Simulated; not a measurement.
# CrNNi2Rh2O4, r2SCAN +U: a self-consistent calculation at fixed positions

Program: an electronic-structure code (development build), plane waves with its own PAW datasets. The cell is a stack of two films. It was generated, and needn't be a real material.

## Input

Lengths are in Å, energies in eV and positions fractional. Keys for the starting density, mixing and convergence are left out.

```yaml
crystal:
  lattice:
    - [2.919901, 0.012005, -0.028213]
    - [1.449553, -2.545695, 0.044601]
    - [-0.137987, -0.331549, 14.208347]
  atoms:
    - { symbol: Cr, position: [0.449268, 0.108378, 0.043481], spin: 3.0 }
    - { symbol: "N", position: [0.114507, 0.774469, 0.131505] }
    - { symbol: Ni, position: [0.455047, 0.88227, 0.249347], spin: 2.0 }
    - { symbol: Ni, position: [0.123912, 0.555177, 0.650966], spin: 2.0 }
    - { symbol: Rh, position: [0.810514, 0.207004, 0.449176], spin: 1.0 }
    - { symbol: Rh, position: [0.449387, 0.883967, 0.854764], spin: 1.0 }
    - { symbol: O, position: [0.449951, 0.892551, 0.385047] }
    - { symbol: O, position: [0.117266, 0.55702, 0.787257] }
    - { symbol: O, position: [0.1055, 0.558672, 0.515701] }
    - { symbol: O, position: [0.7895, 0.219879, 0.918074] }
kpoints:
  mp_grid: { grid: [7, 7, 2], shift: [0.5, 0.5, 0.5] }
magnetization:
  spin_polarized: true
scf:
  occupations: { method: methfessel_paxton, width: 0.0505 }
hamiltonian:
  pseudopotentials: { kind: paw }
  xc: r2scan
  hubbard:
    projectors: all-electron-ortho-atomic
    sites:
      - { species: Cr, l: d, u_eff: 1.87 }
      - { species: Rh, l: d, u_eff: 3.64 }
basis:
  ecutwfc: 500
```

## Result

- Free energy: -30551.2568 eV per cell, -3055.1257 eV per atom (its zero depends on the PAW datasets)
- Energy extrapolated to zero smearing: -30551.2569 eV per cell
- Valence electrons: 113
- k-points at the start of the run: 49
- Spin: collinear
- Total spin moment of the cell: about 1.0 μB

Electrons near each atom are the smooth valence density's integral over a sphere (radii in Å: Cr 1.40, N 1.02, Ni 1.38, Rh 1.40, O 0.95). The spheres may overlap, only waves up to 11 Å⁻¹ are summed, and the values aren't ionic charges. The spin moments are the program's own, from other spheres that don't overlap.

| Atom | Electrons | Spin moment, μB |
|---|---|---|
| Cr 1 | 13.45 | 2.94 |
| N 2 | 4.75 | -0.59 |
| Ni 3 | 17.41 | -1.18 |
| Ni 4 | 17.54 | -0.94 |
| Rh 5 | 17.61 | -0.01 |
| Rh 6 | 17.61 | 0.03 |
| O 7 | 5.91 | -0.03 |
| O 8 | 5.87 | 0.00 |
| O 9 | 5.90 | 0.00 |
| O 10 | 5.94 | 0.01 |

Long-wave Fourier components of the smooth valence density, as its integral over the cell times exp(-iG·r), in electrons:

| h k l | d, Å | Re | Im |
|---|---|---|---|
| 0 0 1 | 14.195 | -3.19 | 2.62 |
| 0 0 2 | 7.098 | 0.81 | 8.52 |
| 0 0 3 | 4.732 | -6.60 | 1.79 |
| 0 0 4 | 3.549 | -2.79 | 5.87 |
| 0 0 5 | 2.839 | -1.08 | -44.7 |
| 0 1 0 | 2.550 | 10.2 | 8.81 |
| 1 0 0 | 2.542 | -10.9 | -13.5 |
| 0 1 1 | 2.530 | 16.4 | -21.3 |
| 1 1 0 | 2.525 | -14.8 | -0.17 |
| 1 0 -1 | 2.519 | -25.0 | -20.1 |
| 0 1 -1 | 2.490 | 16.1 | 21.6 |
| 1 1 1 | 2.489 | -24.7 | -8.95 |
| 1 0 1 | 2.485 | -11.9 | 15.2 |
| 1 1 -1 | 2.484 | 9.70 | -4.13 |

This state isn't known to be the ground state.
